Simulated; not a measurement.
# Br2Li2O4H8, PBE: a self-consistent calculation at fixed positions

Program: an electronic-structure code (development build), plane waves with its own PAW datasets. The cell is disordered. It was generated, and needn't be a real material.

## Input

Lengths are in Å, energies in eV and positions fractional. Keys for the starting density, mixing and convergence are left out.

```yaml
crystal:
  lattice:
    - [6.229599, 0.072735, -0.704977]
    - [1.290281, 4.159793, -4.595253]
    - [-0.318213, 2.074064, 5.437267]
  atoms:
    - { symbol: Br, position: [0.589102, 0.621092, 0.65448] }
    - { symbol: Br, position: [0.228639, 0.104002, 0.888301] }
    - { symbol: Li, position: [0.763337, 0.022361, 0.610975] }
    - { symbol: Li, position: [0.784714, 0.502167, 0.127218] }
    - { symbol: O, position: [0.478187, 0.92316, 0.19682] }
    - { symbol: O, position: [0.553298, 0.247421, 0.2131] }
    - { symbol: O, position: [0.800438, 0.892911, 0.059348] }
    - { symbol: O, position: [0.190004, 0.106767, 0.443597] }
    - { symbol: H, position: [0.28494, 0.650928, 0.039974] }
    - { symbol: H, position: [0.121378, 0.343752, 0.318397] }
    - { symbol: H, position: [0.254695, 0.511972, 0.286029] }
    - { symbol: H, position: [0.066677, 0.82867, 0.29877] }
    - { symbol: H, position: [0.041702, 0.635059, 0.491312] }
    - { symbol: H, position: [0.266391, 0.475048, 0.57343] }
    - { symbol: H, position: [0.99513, 0.099423, 0.15898] }
    - { symbol: H, position: [0.839262, 0.249812, 0.40599] }
kpoints:
  mp_grid: { grid: [3, 4, 4], shift: [0.5, 0.0, 0.5] }
magnetization:
  spin_polarized: false
scf:
  occupations: { method: fermi_dirac }
  lower_state_search: "off"
hamiltonian:
  pseudopotentials: { kind: paw }
  xc: pbe
basis:
  ecutwfc: 420
```

## Result

- Free energy: -8347.6964 eV per cell, -521.7310 eV per atom (its zero depends on the PAW datasets)
- Energy extrapolated to zero smearing: -8347.5889 eV per cell
- Valence electrons: 52
- k-points at the start of the run: 24
- Spin: not polarised

Electrons near each atom are the smooth valence density's integral over a sphere (radii in Å: Br 1.40, Li 1.40, O 0.95, H 0.66). The spheres may overlap, only waves up to 11 Å⁻¹ are summed, and the values aren't ionic charges.

| Atom | Electrons |
|---|---|
| Br 1 | 5.85 |
| Br 2 | 5.85 |
| Li 3 | 2.21 |
| Li 4 | 2.26 |
| O 5 | 5.19 |
| O 6 | 5.23 |
| O 7 | 5.24 |
| O 8 | 5.24 |
| H 9 | 0.42 |
| H 10 | 0.43 |
| H 11 | 0.41 |
| H 12 | 0.40 |
| H 13 | 0.50 |
| H 14 | 0.41 |
| H 15 | 0.41 |
| H 16 | 0.41 |

Long-wave Fourier components of the smooth valence density, as its integral over the cell times exp(-iG·r), in electrons:

| h k l | d, Å | Re | Im |
|---|---|---|---|
| 1 0 0 | 5.995 | -7.05 | 0.33 |
| 0 1 0 | 5.459 | 11.8 | -2.67 |
| 0 0 1 | 5.190 | 2.18 | -10.2 |
| 0 1 -1 | 4.993 | 8.69 | 7.40 |
| 1 1 0 | 4.662 | -5.70 | -4.90 |
| 1 1 -1 | 4.433 | -9.12 | 2.09 |
| 1 0 -1 | 3.976 | -2.69 | 0.85 |
| 1 0 1 | 3.874 | -0.30 | 8.16 |
| 1 -1 0 | 3.610 | 7.12 | -2.41 |
| 1 -1 1 | 3.430 | -4.74 | 6.75 |
| 0 1 1 | 3.143 | -0.28 | -1.13 |
| 1 2 -1 | 3.077 | 3.41 | 1.55 |
| 0 2 -1 | 3.012 | -7.59 | 6.11 |
| 2 0 0 | 2.998 | -4.17 | -4.53 |

This state isn't known to be the ground state.
